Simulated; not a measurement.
# O4N4Nb4, a composed functional: a self-consistent calculation at fixed positions

Program: an electronic-structure code (development build), plane waves with its own PAW datasets. The cell is strained, with displaced atoms. It was generated, and needn't be a real material.

## Input

Lengths are in Å, energies in eV and positions fractional. Keys for the starting density, mixing and convergence are left out.

```yaml
crystal:
  lattice:
    - [4.901056, 0.072231, 0.037208]
    - [0.073147, 4.910745, 0.08967]
    - [-0.871227, 0.077646, 5.014053]
  atoms:
    - { symbol: O, position: [0.07316, 0.314854, 0.355529] }
    - { symbol: O, position: [0.918567, 0.841746, 0.15729] }
    - { symbol: O, position: [0.924212, 0.699016, 0.653676] }
    - { symbol: O, position: [0.058784, 0.172571, 0.825732] }
    - { symbol: "N", position: [0.447055, 0.759317, 0.471034] }
    - { symbol: "N", position: [0.552392, 0.238172, 0.027455] }
    - { symbol: "N", position: [0.562578, 0.255065, 0.512644] }
    - { symbol: "N", position: [0.415502, 0.738962, 0.979871] }
    - { symbol: Nb, position: [0.290884, 0.038949, 0.220124] }
    - { symbol: Nb, position: [0.696654, 0.546801, 0.298027] }
    - { symbol: Nb, position: [0.709599, 0.951941, 0.782599] }
    - { symbol: Nb, position: [0.310469, 0.460641, 0.709641] }
kpoints:
  mp_grid: { grid: [4, 4, 4], shift: [0.5, 0.5, 0.0] }
magnetization:
  spin_polarized: false
scf:
  occupations: { method: fermi_dirac, width: 0.0268 }
  lower_state_search: "off"
hamiltonian:
  pseudopotentials: { kind: paw }
  xc: { exchange: { rpbe: 0.13, rpw86: 0.87 }, correlation: lda }
basis:
  ecutwfc: 420
```

## Result

- Free energy: -22443.3836 eV per cell, -1870.2820 eV per atom (its zero depends on the PAW datasets)
- Energy extrapolated to zero smearing: -22443.3836 eV per cell
- Valence electrons: 96
- k-points at the start of the run: 32
- Spin: not polarised

Electrons near each atom are the smooth valence density's integral over a sphere (radii in Å: O 0.95, N 1.02, Nb 1.40). The spheres may overlap, only waves up to 11 Å⁻¹ are summed, and the values aren't ionic charges.

| Atom | Electrons |
|---|---|
| O 1 | 5.88 |
| O 2 | 5.87 |
| O 3 | 5.93 |
| O 4 | 5.83 |
| N 5 | 5.41 |
| N 6 | 5.21 |
| N 7 | 5.33 |
| N 8 | 5.20 |
| Nb 9 | 12.21 |
| Nb 10 | 12.07 |
| Nb 11 | 12.23 |
| Nb 12 | 11.99 |

Long-wave Fourier components of the smooth valence density, as its integral over the cell times exp(-iG·r), in electrons:

| h k l | d, Å | Re | Im |
|---|---|---|---|
| 0 0 1 | 5.018 | -2.47 | -0.09 |
| 0 1 0 | 4.907 | 1.80 | 0.83 |
| 1 0 0 | 4.833 | -8.39 | 0.36 |
| 1 0 -1 | 3.808 | 0.92 | -1.61 |
| 0 1 1 | 3.573 | 11.3 | 0.02 |
| 1 1 0 | 3.506 | -6.86 | 0.36 |
| 0 1 -1 | 3.447 | 11.7 | 0.81 |
| 1 -1 0 | 3.384 | 12.0 | 0.89 |
| 1 0 1 | 3.226 | -0.36 | 0.25 |
| 1 1 -1 | 3.009 | 24.4 | 0.81 |
| 1 -1 -1 | 3.008 | 21.5 | -0.39 |
| 1 1 1 | 2.755 | -16.1 | 1.96 |
| 1 -1 1 | 2.639 | -17.0 | 0.90 |
| 0 0 2 | 2.509 | -13.9 | 0.68 |

This state isn't known to be the ground state.
